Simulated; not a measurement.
# O7Be3ClTe, PBE: a self-consistent calculation at fixed positions

Program: an electronic-structure code (development build), plane waves with its own PAW datasets. The cell is a crystal's, with a point defect. It was generated, and needn't be a real material.

## Input

Lengths are in Å, energies in eV and positions fractional. Keys for the starting density, mixing and convergence are left out.

```yaml
crystal:
  lattice:
    - [-0.00781, 4.059252, 4.069754]
    - [4.053898, -0.006415, 4.06836]
    - [4.048354, 4.052313, -0.000871]
  atoms:
    - { symbol: O, position: [0.758295, 0.721339, 0.742792] }
    - { symbol: O, position: [0.733621, 0.28446, 0.218405] }
    - { symbol: O, position: [0.764228, 0.258874, 0.727948] }
    - { symbol: O, position: [0.240872, 0.726075, 0.77724] }
    - { symbol: O, position: [0.24406, 0.753655, 0.239394] }
    - { symbol: O, position: [0.738417, 0.735236, 0.259461] }
    - { symbol: O, position: [0.263642, 0.243096, 0.713278] }
    - { symbol: Be, position: [0.603274, 0.648003, 0.65189] }
    - { symbol: Be, position: [0.121902, 0.605916, 0.62762] }
    - { symbol: Be, position: [0.608648, 0.63751, 0.12213] }
    - { symbol: Cl, position: [0.608773, 0.128605, 0.645949] }
    - { symbol: Te, position: [0.988193, 0.997954, 0.023783] }
kpoints:
  mp_grid: { grid: [4, 4, 4], shift: [0.0, 0.0, 0.0] }
magnetization:
  spin_polarized: false
scf:
  occupations: { method: fermi_dirac }
  lower_state_search: "off"
hamiltonian:
  pseudopotentials: { kind: paw }
  xc: pbe
total_charge: -1
basis:
  ecutwfc: 420
```

## Result

- Free energy: -12296.6393 eV per cell, -1024.7199 eV per atom (its zero depends on the PAW datasets)
- Energy extrapolated to zero smearing: -12296.6034 eV per cell
- Valence electrons: 72
- k-points at the start of the run: 36
- Spin: not polarised

Electrons near each atom are the smooth valence density's integral over a sphere (radii in Å: O 0.95, Be 1.31, Cl 1.28, Te 1.40). The spheres may overlap, only waves up to 11 Å⁻¹ are summed, and the values aren't ionic charges.

| Atom | Electrons |
|---|---|
| O 1 | 5.91 |
| O 2 | 5.83 |
| O 3 | 5.75 |
| O 4 | 5.75 |
| O 5 | 5.83 |
| O 6 | 5.74 |
| O 7 | 5.86 |
| Be 8 | 3.73 |
| Be 9 | 3.08 |
| Be 10 | 3.53 |
| Cl 11 | 7.20 |
| Te 12 | 14.66 |

Long-wave Fourier components of the smooth valence density, as its integral over the cell times exp(-iG·r), in electrons:

| h k l | d, Å | Re | Im |
|---|---|---|---|
| 1 0 0 | 4.696 | 7.18 | 10.1 |
| 0 1 0 | 4.694 | 10.0 | 4.28 |
| 0 0 1 | 4.685 | 8.30 | 8.15 |
| 1 1 1 | 4.684 | 10.0 | -10.2 |
| 1 1 0 | 4.069 | 15.9 | 3.06 |
| 1 0 1 | 4.059 | 15.9 | -3.46 |
| 0 1 1 | 4.055 | 16.7 | 3.38 |
| 2 1 1 | 2.874 | 7.56 | 0.71 |
| 0 1 -1 | 2.874 | 1.54 | 2.65 |
| 1 -1 0 | 2.873 | 1.70 | -2.33 |
| 1 0 -1 | 2.873 | 7.01 | 1.46 |
| 1 2 1 | 2.872 | 1.62 | -0.59 |
| 1 1 2 | 2.864 | 6.64 | -1.24 |
| 2 1 0 | 2.454 | 10.6 | -4.22 |

This state isn't known to be the ground state.
